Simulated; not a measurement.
# Fe4C4O12, PBE +U: a self-consistent calculation at fixed positions

Program: an electronic-structure code (development build), plane waves with its own PAW datasets. The cell matches entry 9015075 of the Crystallography Open Database, at 0.960 times its volume per atom.

## Input

Lengths are in Å, energies in eV and positions fractional. Keys for the starting density, mixing and convergence are left out.

```yaml
crystal:
  lattice:
    - [0.0, 2.59055209, 9.13576628]
    - [4.48698326, 0.0, 0.0]
    - [0.0, -2.59056196, 4.56788314]
  atoms:
    - { symbol: Fe, position: [0.0, 0.0, 0.0] }
    - { symbol: Fe, position: [0.5, 0.5, 0.0] }
    - { symbol: Fe, position: [0.0, 0.5, 0.5] }
    - { symbol: Fe, position: [0.5, 0.0, 0.5] }
    - { symbol: C, position: [0.25, 0.0, 0.25] }
    - { symbol: C, position: [0.75, 0.5, 0.25] }
    - { symbol: C, position: [0.25, 0.5, 0.75] }
    - { symbol: C, position: [0.75, 0.0, 0.75] }
    - { symbol: O, position: [0.25, 0.2787, 0.25] }
    - { symbol: O, position: [0.75, 0.7787, 0.25] }
    - { symbol: O, position: [0.38935, 0.86065, 0.9713] }
    - { symbol: O, position: [0.88935, 0.36065, 0.9713] }
    - { symbol: O, position: [0.11065, 0.86065, 0.5287] }
    - { symbol: O, position: [0.61065, 0.36065, 0.5287] }
    - { symbol: O, position: [0.25, 0.2213, 0.75] }
    - { symbol: O, position: [0.75, 0.7213, 0.75] }
    - { symbol: O, position: [0.11065, 0.63935, 0.0287] }
    - { symbol: O, position: [0.61065, 0.13935, 0.0287] }
    - { symbol: O, position: [0.38935, 0.63935, 0.4713] }
    - { symbol: O, position: [0.88935, 0.13935, 0.4713] }
kpoints:
  mp_grid: { grid: [3, 4, 5], shift: [0.5, 0.0, 0.5] }
magnetization:
  spin_polarized: true
scf:
  occupations: { method: fermi_dirac }
hamiltonian:
  pseudopotentials: { kind: paw }
  xc: pbe
  hubbard:
    projectors: all-electron-ortho-atomic
    sites: [{ species: Fe, l: d, u: 2.69, j: 0.44 }]
basis:
  ecutwfc: 420
```

## Result

- Free energy: -25722.4396 eV per cell, -1286.1220 eV per atom (its zero depends on the PAW datasets)
- Energy extrapolated to zero smearing: -25722.4394 eV per cell
- Valence electrons: 152
- k-points at the start of the run: 31 (the crystal's symmetry wasn't imposed)
- Spin: collinear
- Total spin moment of the cell: about 0.0 μB

Electrons near each atom are the smooth valence density's integral over a sphere (radii in Å: Fe 1.40, C 1.06, O 0.95). The spheres may overlap, only waves up to 11 Å⁻¹ are summed, and the values aren't ionic charges. The spin moments are the program's own, from other spheres that don't overlap.

| Atom | Electrons | Spin moment, μB |
|---|---|---|
| Fe 1 | 16.16 | 3.26 |
| Fe 2 | 16.16 | 3.26 |
| Fe 3 | 16.16 | -3.26 |
| Fe 4 | 16.16 | -3.26 |
| C 5 | 6.45 | 0.00 |
| C 6 | 6.45 | 0.00 |
| C 7 | 6.45 | 0.00 |
| C 8 | 6.45 | 0.00 |
| O 9 | 6.12 | 0.00 |
| O 10 | 6.12 | 0.00 |
| O 11 | 6.12 | 0.01 |
| O 12 | 6.12 | 0.00 |
| O 13 | 6.12 | 0.00 |
| O 14 | 6.12 | -0.01 |
| O 15 | 6.12 | 0.00 |
| O 16 | 6.12 | 0.00 |
| O 17 | 6.12 | 0.00 |
| O 18 | 6.12 | 0.01 |
| O 19 | 6.12 | -0.01 |
| O 20 | 6.12 | 0.00 |

Long-wave Fourier components of the smooth valence density, as its integral over the cell times exp(-iG·r), in electrons:

| h k l | d, Å | Re | Im |
|---|---|---|---|
| 1 1 1 | 3.380 | 26.9 | 0.00 |
| 1 -1 1 | 3.380 | 26.9 | 0.00 |
| 2 0 0 | 3.380 | 26.9 | 0.00 |
| 2 1 1 | 3.201 | 0.03 | 0.00 |
| 2 -1 1 | 3.201 | 0.03 | 0.00 |
| 0 1 1 | 2.872 | 0.04 | 0.00 |
| 0 1 -1 | 2.872 | 0.04 | 0.00 |
| 2 1 0 | 2.700 | 0.10 | 0.00 |
| 2 -1 0 | 2.700 | -0.10 | 0.00 |
| 3 0 2 | 2.585 | 0.12 | 0.00 |
| 2 0 2 | 2.570 | 58.3 | 0.00 |
| 3 1 1 | 2.570 | 58.5 | 0.00 |
| 3 -1 1 | 2.570 | 58.5 | 0.00 |
| 4 0 2 | 2.284 | -10.6 | 0.00 |

This state isn't known to be the ground state.
